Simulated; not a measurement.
# Ge4Nd4Ti4, PBE +U: a self-consistent calculation at fixed positions

Program: an electronic-structure code (development build), plane waves with its own PAW datasets. The cell is a known structure type with other elements put in, at an estimated volume. It was generated, and needn't be a real material.

## Input

Lengths are in Å, energies in eV and positions fractional. Keys for the starting density, mixing and convergence are left out.

```yaml
crystal:
  lattice:
    - [4.14036451, 0.0, 0.0]
    - [0.0, 4.14036451, 0.0]
    - [0.0, 0.0, 15.58592021]
  atoms:
    - { symbol: Ge, position: [0.25, 0.25, 0.1265] }
    - { symbol: Ge, position: [0.25, 0.25, 0.6265] }
    - { symbol: Ge, position: [0.75, 0.75, 0.3735] }
    - { symbol: Ge, position: [0.75, 0.75, 0.8735] }
    - { symbol: Nd, position: [0.25, 0.25, 0.329], spin: 3.0 }
    - { symbol: Nd, position: [0.25, 0.25, 0.829], spin: 3.0 }
    - { symbol: Nd, position: [0.75, 0.75, 0.171], spin: 3.0 }
    - { symbol: Nd, position: [0.75, 0.75, 0.671], spin: 3.0 }
    - { symbol: Ti, position: [0.75, 0.25, 0.0], spin: 1.0 }
    - { symbol: Ti, position: [0.75, 0.25, 0.5], spin: 1.0 }
    - { symbol: Ti, position: [0.25, 0.75, 0.0], spin: 1.0 }
    - { symbol: Ti, position: [0.25, 0.75, 0.5], spin: 1.0 }
kpoints:
  mp_grid: { grid: [4, 4, 2], shift: [0.5, 0.5, 0.0] }
magnetization:
  spin_polarized: true
scf:
  occupations: { method: fermi_dirac }
hamiltonian:
  pseudopotentials: { kind: paw }
  xc: pbe
  hubbard:
    projectors: all-electron-ortho-atomic
    sites:
      - { species: Nd, l: f, u_eff: 7.1 }
      - { species: Ti, l: d, u_eff: 4.26 }
basis:
  ecutwfc: 420
```

## Result

- Free energy: -56493.1688 eV per cell, -4707.7641 eV per atom (its zero depends on the PAW datasets)
- Energy extrapolated to zero smearing: -56493.0844 eV per cell
- Valence electrons: 160
- k-points at the start of the run: 16 (the crystal's symmetry wasn't imposed)
- Spin: collinear
- Total spin moment of the cell: about 23.4 μB

Electrons near each atom are the smooth valence density's integral over a sphere (radii in Å: Ge 1.40, Nd 1.40, Ti 1.40). The spheres may overlap, only waves up to 11 Å⁻¹ are summed, and the values aren't ionic charges. The spin moments are the program's own, from other spheres that don't overlap.

| Atom | Electrons | Spin moment, μB |
|---|---|---|
| Ge 1 | 13.18 | -0.12 |
| Ge 2 | 13.18 | -0.12 |
| Ge 3 | 13.18 | -0.12 |
| Ge 4 | 13.18 | -0.12 |
| Nd 5 | 11.55 | 3.22 |
| Nd 6 | 11.55 | 3.22 |
| Nd 7 | 11.55 | 3.22 |
| Nd 8 | 11.55 | 3.22 |
| Ti 9 | 10.76 | 1.74 |
| Ti 10 | 10.76 | 1.74 |
| Ti 11 | 10.76 | 1.74 |
| Ti 12 | 10.76 | 1.74 |

Long-wave Fourier components of the smooth valence density, as its integral over the cell times exp(-iG·r), in electrons:

| h k l | d, Å | Re | Im |
|---|---|---|---|
| 0 0 2 | 7.793 | 16.1 | 0.00 |
| 0 0 4 | 3.897 | -23.8 | 0.00 |
| 0 1 2 | 3.656 | -16.2 | 0.00 |
| 0 1 -2 | 3.656 | 16.2 | 0.00 |
| 1 0 2 | 3.656 | -16.2 | 0.00 |
| 1 0 -2 | 3.656 | 16.2 | 0.00 |
| 1 1 0 | 2.928 | -34.6 | 0.00 |
| 1 -1 0 | 2.928 | 34.6 | 0.00 |
| 0 1 4 | 2.837 | -20.6 | 0.00 |
| 0 1 -4 | 2.837 | 20.6 | 0.00 |
| 1 0 4 | 2.837 | -20.6 | 0.00 |
| 1 0 -4 | 2.837 | 20.6 | 0.00 |
| 1 1 2 | 2.741 | 40.3 | 0.00 |
| 1 1 -2 | 2.741 | 40.3 | 0.00 |

This state isn't known to be the ground state. An open f shell has many self-consistent states, and a run often ends in a higher one.
